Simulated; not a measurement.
# Pd4Pu4, LDA: a self-consistent calculation at fixed positions

Program: an electronic-structure code (development build), plane waves with its own PAW datasets. The cell matches entry 1523241 of the Crystallography Open Database, at 1.021 times its volume per atom.

## Input

Lengths are in Å, energies in eV and positions fractional. Keys for the starting density, mixing and convergence are left out.

```yaml
crystal:
  lattice:
    - [7.076307, 0.0, 0.0]
    - [0.0, 4.783656, 0.0]
    - [0.0, 0.0, 5.69689]
  atoms:
    - { symbol: Pd, position: [0.05, 0.25, 0.635] }
    - { symbol: Pd, position: [0.45, 0.75, 0.135] }
    - { symbol: Pd, position: [0.55, 0.25, 0.865] }
    - { symbol: Pd, position: [0.95, 0.75, 0.365] }
    - { symbol: Pu, position: [0.18, 0.25, 0.145] }
    - { symbol: Pu, position: [0.32, 0.75, 0.645] }
    - { symbol: Pu, position: [0.68, 0.25, 0.355] }
    - { symbol: Pu, position: [0.82, 0.75, 0.855] }
kpoints:
  mp_grid: { grid: [3, 4, 3], shift: [0.5, 0.0, 0.5] }
magnetization:
  spin_polarized: false
scf:
  occupations: { method: fermi_dirac, width: 0.0383 }
  lower_state_search: "off"
hamiltonian:
  pseudopotentials: { kind: paw }
  xc: lda
basis:
  ecutwfc: 420
```

## Result

- Free energy: -86080.5992 eV per cell, -10760.0749 eV per atom (its zero depends on the PAW datasets)
- Energy extrapolated to zero smearing: -86080.3553 eV per cell
- Valence electrons: 136
- k-points at the start of the run: 12
- Spin: not polarised

Electrons near each atom are the smooth valence density's integral over a sphere (radii in Å: Pd 1.40, Pu 1.40). The spheres may overlap, only waves up to 11 Å⁻¹ are summed, and the values aren't ionic charges.

| Atom | Electrons |
|---|---|
| Pd 1 | 17.31 |
| Pd 2 | 17.31 |
| Pd 3 | 17.31 |
| Pd 4 | 17.31 |
| Pu 5 | 13.15 |
| Pu 6 | 13.15 |
| Pu 7 | 13.15 |
| Pu 8 | 13.15 |

Long-wave Fourier components of the smooth valence density, as the integral over the cell of the density times exp(-iG·r), in electrons:

| h k l | d, Å | Re | Im |
|---|---|---|---|
| 1 0 1 | 4.438 | -25.5 | 0.00 |
| 1 0 -1 | 4.438 | -25.5 | 0.00 |
| 0 1 1 | 3.663 | 10.8 | 0.00 |
| 0 1 -1 | 3.663 | -10.8 | 0.00 |
| 2 0 0 | 3.538 | 19.5 | 0.00 |
| 1 1 1 | 3.253 | -7.95 | 0.00 |
| 1 1 -1 | 3.253 | -7.95 | 0.00 |
| 1 -1 1 | 3.253 | 7.95 | 0.00 |
| 1 -1 -1 | 3.253 | 7.95 | 0.00 |
| 2 0 1 | 3.006 | 2.56 | 0.00 |
| 2 0 -1 | 3.006 | -2.56 | 0.00 |
| 0 0 2 | 2.848 | -12.5 | 0.00 |
| 2 1 0 | 2.845 | -47.2 | 0.00 |
| 2 -1 0 | 2.845 | 47.2 | 0.00 |

This state isn't known to be the ground state.
